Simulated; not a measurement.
# AsAg, PBE: a self-consistent calculation at fixed positions

Program: an electronic-structure code (development build), plane waves with its own PAW datasets. The cell is a known structure type with other elements put in, at an estimated volume. It was generated, and needn't be a real material.

## Input

Lengths are in Å, energies in eV and positions fractional. Keys for the starting density, mixing and convergence are left out.

```yaml
crystal:
  lattice:
    - [3.278193, 0.0, 0.0]
    - [0.0, 3.278193, 0.0]
    - [0.0, 0.0, 3.278193]
  atoms:
    - { symbol: As, position: [0.5, 0.5, 0.5] }
    - { symbol: Ag, position: [0.0, 0.0, 0.0] }
kpoints:
  mp_grid: { grid: [6, 6, 6], shift: [0.5, 0.5, 0.5] }
magnetization:
  spin_polarized: false
scf:
  occupations: { method: fermi_dirac }
  lower_state_search: "off"
hamiltonian:
  pseudopotentials: { kind: paw }
  xc: pbe
basis:
  ecutwfc: 420
```

## Result

- Free energy: -12446.0965 eV per cell, -6223.0482 eV per atom (its zero depends on the PAW datasets)
- Energy extrapolated to zero smearing: -12446.0803 eV per cell
- Valence electrons: 34
- k-points at the start of the run: 10
- Spin: not polarised

Electrons near each atom are the smooth valence density's integral over a sphere (radii in Å: As 1.40, Ag 1.40). The spheres may overlap, only waves up to 11 Å⁻¹ are summed, and the values aren't ionic charges.

| Atom | Electrons |
|---|---|
| As 1 | 13.88 |
| Ag 2 | 18.08 |

Long-wave Fourier components of the smooth valence density, as its integral over the cell times exp(-iG·r), in electrons:

| h k l | d, Å | Re | Im |
|---|---|---|---|
| 0 0 1 | 3.278 | 2.80 | 0.00 |
| 0 1 0 | 3.278 | 2.80 | 0.00 |
| 1 0 0 | 3.278 | 2.80 | 0.00 |
| 0 1 1 | 2.318 | 18.2 | 0.00 |
| 0 1 -1 | 2.318 | 18.2 | 0.00 |
| 1 0 1 | 2.318 | 18.2 | 0.00 |
| 1 0 -1 | 2.318 | 18.2 | 0.00 |
| 1 1 0 | 2.318 | 18.2 | 0.00 |
| 1 -1 0 | 2.318 | 18.2 | 0.00 |
| 1 1 1 | 1.893 | 0.98 | 0.00 |
| 1 1 -1 | 1.893 | 0.98 | 0.00 |
| 1 -1 1 | 1.893 | 0.98 | 0.00 |
| 1 -1 -1 | 1.893 | 0.98 | 0.00 |
| 0 0 2 | 1.639 | 11.8 | 0.00 |

This state isn't known to be the ground state.
